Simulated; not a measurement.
# Au2Ag2Te4, r2SCAN with spin-orbit coupling: a self-consistent calculation at fixed positions

Program: an electronic-structure code (development build), plane waves with its own PAW datasets. The cell is strained, with displaced atoms. It was generated, and needn't be a real material.

## Input

Lengths are in Å, energies in eV and positions fractional. Keys for the starting density, mixing and convergence are left out.

```yaml
crystal:
  lattice:
    - [5.229227, -0.039798, -0.025321]
    - [-0.034322, 4.472816, 0.029273]
    - [-0.031454, 0.049225, 7.563638]
  atoms:
    - { symbol: Au, position: [0.951828, 0.959392, 0.995329] }
    - { symbol: Au, position: [0.022197, 0.006626, 0.476234] }
    - { symbol: Ag, position: [0.508378, 0.433163, 0.98909] }
    - { symbol: Ag, position: [0.516507, 0.50279, 0.493688] }
    - { symbol: Te, position: [0.624764, 0.994144, 0.226291] }
    - { symbol: Te, position: [0.395867, 0.94519, 0.729641] }
    - { symbol: Te, position: [0.10744, 0.522969, 0.240065] }
    - { symbol: Te, position: [0.920163, 0.489884, 0.767609] }
kpoints:
  mp_grid: { grid: [4, 4, 3], shift: [0.0, 0.5, 0.5] }
magnetization:
  noncollinear: true
  spin_orbit: true
scf:
  occupations: { method: gaussian, width: 0.0173 }
hamiltonian:
  pseudopotentials: { kind: paw_fr }
  xc: r2scan
basis:
  ecutwfc: 500
```

## Result

- Free energy: -69400.4606 eV per cell, -8675.0576 eV per atom (its zero depends on the PAW datasets)
- Energy extrapolated to zero smearing: -69400.4600 eV per cell
- Valence electrons: 140
- k-points at the start of the run: 24
- Spin: spinor wavefunctions, with every site's spin moment under 0.01 μB

Electrons near each atom are the smooth valence density's integral over a sphere (radii in Å: Au 1.40, Ag 1.40, Te 1.40). The spheres may overlap, only waves up to 11 Å⁻¹ are summed, and the values aren't ionic charges.

| Atom | Electrons |
|---|---|
| Au 1 | 18.01 |
| Au 2 | 17.85 |
| Ag 3 | 18.10 |
| Ag 4 | 18.03 |
| Te 5 | 14.24 |
| Te 6 | 14.11 |
| Te 7 | 14.11 |
| Te 8 | 14.12 |

Long-wave Fourier components of the smooth valence density, as the integral over the cell of the density times exp(-iG·r), in electrons:

| h k l | d, Å | Re | Im |
|---|---|---|---|
| 0 0 1 | 7.563 | 2.93 | -1.58 |
| 1 0 0 | 5.229 | 0.50 | 4.48 |
| 0 1 0 | 4.472 | -0.77 | 2.65 |
| 1 0 -1 | 4.319 | -0.68 | 10.2 |
| 1 0 1 | 4.283 | 3.21 | 5.87 |
| 0 1 1 | 3.872 | -1.44 | -5.21 |
| 0 1 -1 | 3.828 | 0.17 | 0.14 |
| 0 0 2 | 3.781 | 12.6 | 2.97 |
| 1 -1 0 | 3.424 | 16.5 | -2.80 |
| 1 1 0 | 3.373 | 21.0 | 8.07 |
| 1 -1 -1 | 3.138 | -21.7 | 2.42 |
| 1 -1 1 | 3.101 | 16.5 | -5.92 |
| 1 1 1 | 3.085 | 21.7 | 15.7 |
| 1 0 -2 | 3.077 | -3.30 | -1.60 |

This state isn't known to be the ground state.
